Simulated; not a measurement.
# Mn2Nb2F12, a composed functional: a self-consistent calculation at fixed positions

Program: an electronic-structure code (development build), plane waves with its own PAW datasets. The cell is a slab in vacuum. It was generated, and needn't be a real material.

## Input

Lengths are in Å, energies in eV and positions fractional. Keys for the starting density, mixing and convergence are left out.

```yaml
crystal:
  lattice:
    - [5.430644, 0.0, 0.0]
    - [-2.702198, 4.692942, 0.0]
    - [0.0, 0.0, 25.66290356]
  atoms:
    - { symbol: Mn, position: [0.254679, 0.81084, 0.47687265] }
    - { symbol: Mn, position: [0.885118, 0.118824, 0.66878261] }
    - { symbol: Nb, position: [0.866455, 0.109379, 0.38398916] }
    - { symbol: Nb, position: [0.554346, 0.483009, 0.56979466] }
    - { symbol: F, position: [0.154639, 0.43726, 0.42742062] }
    - { symbol: F, position: [0.845558, 0.78737, 0.60555339] }
    - { symbol: F, position: [0.553123, 0.046278, 0.43019164] }
    - { symbol: F, position: [0.204653, 0.392332, 0.6096547] }
    - { symbol: F, position: [0.941759, 0.868589, 0.42546627] }
    - { symbol: F, position: [0.61126, 0.179135, 0.61266798] }
    - { symbol: F, position: [0.654685, 0.870759, 0.33454484] }
    - { symbol: F, position: [0.303228, 0.167322, 0.52311622] }
    - { symbol: F, position: [0.146975, 0.115924, 0.33121739] }
    - { symbol: F, position: [0.872284, 0.520427, 0.52261372] }
    - { symbol: F, position: [0.801335, 0.339177, 0.3443457] }
    - { symbol: F, position: [0.461745, 0.70626, 0.51523547] }
kpoints:
  mp_grid: { grid: [4, 4, 1], shift: [0.0, 0.0, 0.0] }
magnetization:
  spin_polarized: false
scf:
  occupations: { method: gaussian, width: 0.0205 }
  lower_state_search: "off"
hamiltonian:
  pseudopotentials: { kind: paw }
  xc: { exchange: r2scan, correlation: pbesol }
efield:
  axis: 3
  dipole_correction: true
basis:
  ecutwfc: 500
```

## Result

- Free energy: -26694.4948 eV per cell, -1668.4059 eV per atom (its zero depends on the PAW datasets)
- Energy extrapolated to zero smearing: -26694.4934 eV per cell
- Valence electrons: 140
- k-points at the start of the run: 10
- Spin: not polarised

Electrons near each atom are the smooth valence density's integral over a sphere (radii in Å: Mn 1.40, Nb 1.40, F 0.96). The spheres may overlap, only waves up to 11 Å⁻¹ are summed, and the values aren't ionic charges.

| Atom | Electrons |
|---|---|
| Mn 1 | 14.65 |
| Mn 2 | 13.83 |
| Nb 3 | 12.57 |
| Nb 4 | 11.63 |
| F 5 | 6.76 |
| F 6 | 6.79 |
| F 7 | 6.83 |
| F 8 | 6.75 |
| F 9 | 6.81 |
| F 10 | 6.72 |
| F 11 | 6.82 |
| F 12 | 6.76 |
| F 13 | 6.70 |
| F 14 | 6.74 |
| F 15 | 6.82 |
| F 16 | 6.81 |

Long-wave Fourier components of the smooth valence density, as the integral over the cell of the density times exp(-iG·r), in electrons:

| h k l | d, Å | Re | Im |
|---|---|---|---|
| 0 0 1 | 25.663 | -110 | -3.53 |
| 0 0 2 | 12.832 | 42.8 | 3.62 |
| 0 0 3 | 8.554 | 11.9 | -0.10 |
| 0 0 4 | 6.416 | -24.4 | -3.20 |
| 0 0 5 | 5.133 | 5.18 | 1.92 |
| 1 0 0 | 4.706 | 9.02 | 11.3 |
| 1 -1 0 | 4.695 | 1.01 | 17.9 |
| 0 1 0 | 4.693 | 16.4 | -10.7 |
| 1 0 1 | 4.629 | -4.76 | -5.14 |
| 1 0 -1 | 4.629 | 0.90 | 1.29 |
| 1 -1 1 | 4.618 | 2.94 | -0.64 |
| 1 -1 -1 | 4.618 | 0.93 | -13.9 |
| 0 1 1 | 4.616 | -3.04 | -7.68 |
| 0 1 -1 | 4.616 | -11.6 | 11.0 |

This state isn't known to be the ground state. Spin polarisation was switched off, and a magnetic state may lie much lower.
